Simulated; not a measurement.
# Cr4O8H4, a composed functional: a self-consistent calculation at fixed positions

Program: an electronic-structure code (development build), plane waves with its own PAW datasets. The cell is a slab in vacuum. It was generated, and needn't be a real material.

## Input

Lengths are in Å, energies in eV and positions fractional. Keys for the starting density, mixing and convergence are left out.

```yaml
crystal:
  lattice:
    - [4.890978, 0.0, 0.0]
    - [0.016388, -2.988337, 0.0]
    - [0.0, 0.0, 24.66672985]
  atoms:
    - { symbol: Cr, position: [0.004678, 0.978396, 0.48002884] }
    - { symbol: Cr, position: [0.019015, 0.971317, 0.65540629] }
    - { symbol: Cr, position: [0.498802, 0.492106, 0.39035883] }
    - { symbol: Cr, position: [0.5085, 0.478163, 0.56480966] }
    - { symbol: O, position: [0.379607, 0.990676, 0.34459371] }
    - { symbol: O, position: [0.3929, 0.971995, 0.51915708] }
    - { symbol: O, position: [0.882136, 0.506362, 0.35170011] }
    - { symbol: O, position: [0.888145, 0.479007, 0.52586147] }
    - { symbol: O, position: [0.674397, 0.988698, 0.43819835] }
    - { symbol: O, position: [0.696172, 0.976714, 0.61176525] }
    - { symbol: O, position: [0.174313, 0.484999, 0.43249275] }
    - { symbol: O, position: [0.186515, 0.476241, 0.60765368] }
    - { symbol: H, position: [0.534859, 0.975533, 0.47230936] }
    - { symbol: H, position: [0.547272, 0.974483, 0.64595541] }
    - { symbol: H, position: [0.032169, 0.506313, 0.39963586] }
    - { symbol: H, position: [0.03824, 0.481263, 0.57182603] }
kpoints:
  mp_grid: { grid: [4, 6, 1], shift: [0.0, 0.0, 0.0] }
magnetization:
  spin_polarized: false
scf:
  occupations: { method: fermi_dirac, width: 0.024 }
  lower_state_search: "off"
hamiltonian:
  pseudopotentials: { kind: paw }
  xc: { exchange: { rpw86: 0.89, pbe: 0.11 }, correlation: pbe }
efield:
  axis: 3
  dipole_correction: true
basis:
  ecutwfc: 420
```

## Result

- Free energy: -18230.8653 eV per cell, -1139.4291 eV per atom (its zero depends on the PAW datasets)
- Energy extrapolated to zero smearing: -18230.8464 eV per cell
- Valence electrons: 108
- k-points at the start of the run: 14
- Spin: not polarised

Electrons near each atom are the smooth valence density's integral over a sphere (radii in Å: Cr 1.40, O 0.95, H 0.66). The spheres may overlap, only waves up to 11 Å⁻¹ are summed, and the values aren't ionic charges.

| Atom | Electrons |
|---|---|
| Cr 1 | 13.97 |
| Cr 2 | 13.37 |
| Cr 3 | 13.88 |
| Cr 4 | 14.04 |
| O 5 | 5.44 |
| O 6 | 5.75 |
| O 7 | 5.37 |
| O 8 | 5.75 |
| O 9 | 5.84 |
| O 10 | 5.78 |
| O 11 | 5.86 |
| O 12 | 5.80 |
| H 13 | 0.91 |
| H 14 | 0.76 |
| H 15 | 0.91 |
| H 16 | 0.81 |

Long-wave Fourier components of the smooth valence density, as its integral over the cell times exp(-iG·r), in electrons:

| h k l | d, Å | Re | Im |
|---|---|---|---|
| 0 0 1 | 24.667 | -87.1 | 1.66 |
| 0 0 2 | 12.333 | 39.2 | -1.41 |
| 0 0 3 | 8.222 | 4.61 | -0.29 |
| 0 0 4 | 6.167 | -21.3 | 1.29 |
| 0 0 5 | 4.933 | 11.9 | -0.39 |
| 1 0 0 | 4.891 | 0.42 | -0.95 |
| 1 0 1 | 4.798 | 1.21 | 10.9 |
| 1 0 -1 | 4.798 | 1.05 | -10.2 |
| 1 0 2 | 4.546 | -2.87 | -9.36 |
| 1 0 -2 | 4.546 | -3.00 | 11.1 |
| 1 0 3 | 4.204 | -0.77 | -3.56 |
| 1 0 -3 | 4.204 | 0.17 | 0.84 |
| 0 0 6 | 4.111 | 5.32 | -1.53 |
| 1 0 4 | 3.832 | 10.8 | 18.4 |

This state isn't known to be the ground state.
